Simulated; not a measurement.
# SrP2Cd2, PBEsol with spin-orbit coupling: a self-consistent calculation at fixed positions

Program: an electronic-structure code (development build), plane waves with its own PAW datasets. The cell is a known structure type with other elements put in, at an estimated volume, with no exact symmetry. It was generated, and needn't be a real material.

## Input

Lengths are in Å, energies in eV and positions fractional. Keys for the starting density, mixing and convergence are left out.

```yaml
crystal:
  lattice:
    - [0.00077743, 4.60492846, -0.00372215]
    - [4.59724222, 0.00077743, 0.00289714]
    - [2.29531551, 2.30759952, -5.8612073]
  atoms:
    - { symbol: Sr, position: [0.966965, 0.018681, 0.036542] }
    - { symbol: P, position: [0.376501, 0.373461, 0.257032] }
    - { symbol: P, position: [0.614407, 0.623046, 0.810352] }
    - { symbol: Cd, position: [0.745991, 0.167708, 0.50372] }
    - { symbol: Cd, position: [0.231836, 0.723837, 0.471786] }
kpoints:
  mp_grid: { grid: [4, 4, 3], shift: [0.5, 0.5, 0.0] }
magnetization:
  noncollinear: true
  spin_orbit: true
scf:
  occupations: { method: gaussian, width: 0.2639 }
hamiltonian:
  pseudopotentials: { kind: paw_fr }
  xc: pbesol
basis:
  ecutwfc: 420
```

## Result

- Free energy: -21347.4706 eV per cell, -4269.4941 eV per atom (its zero depends on the PAW datasets)
- Energy extrapolated to zero smearing: -21347.4453 eV per cell
- Valence electrons: 60
- k-points at the start of the run: 24
- Spin: spinor wavefunctions, with every site's spin moment under 0.01 μB

Electrons near each atom are the smooth valence density's integral over a sphere (radii in Å: Sr 1.40, P 1.39, Cd 1.40). The spheres may overlap, only waves up to 11 Å⁻¹ are summed, and the values aren't ionic charges.

| Atom | Electrons |
|---|---|
| Sr 1 | 7.97 |
| P 2 | 4.41 |
| P 3 | 4.26 |
| Cd 4 | 18.77 |
| Cd 5 | 18.78 |

Long-wave Fourier components of the smooth valence density, as its integral over the cell times exp(-iG·r), in electrons:

| h k l | d, Å | Re | Im |
|---|---|---|---|
| 0 0 1 | 5.861 | -26.5 | -4.68 |
| 1 0 1 | 4.288 | -3.04 | 0.05 |
| 1 0 0 | 4.284 | 3.17 | 1.35 |
| 0 1 0 | 4.282 | 7.33 | 1.13 |
| 0 1 1 | 4.278 | -1.18 | -2.22 |
| 1 1 1 | 3.254 | -16.0 | -14.7 |
| 1 -1 0 | 3.253 | -17.7 | 9.09 |
| 1 0 2 | 2.982 | 12.3 | -0.30 |
| 0 1 -1 | 2.979 | -0.56 | -0.93 |
| 1 0 -1 | 2.977 | 7.47 | 2.38 |
| 0 1 2 | 2.975 | 4.62 | -3.39 |
| 0 0 2 | 2.930 | 26.7 | 3.41 |
| 1 -1 1 | 2.847 | 28.7 | -4.44 |
| 1 1 2 | 2.845 | 26.6 | 11.9 |

This state isn't known to be the ground state.
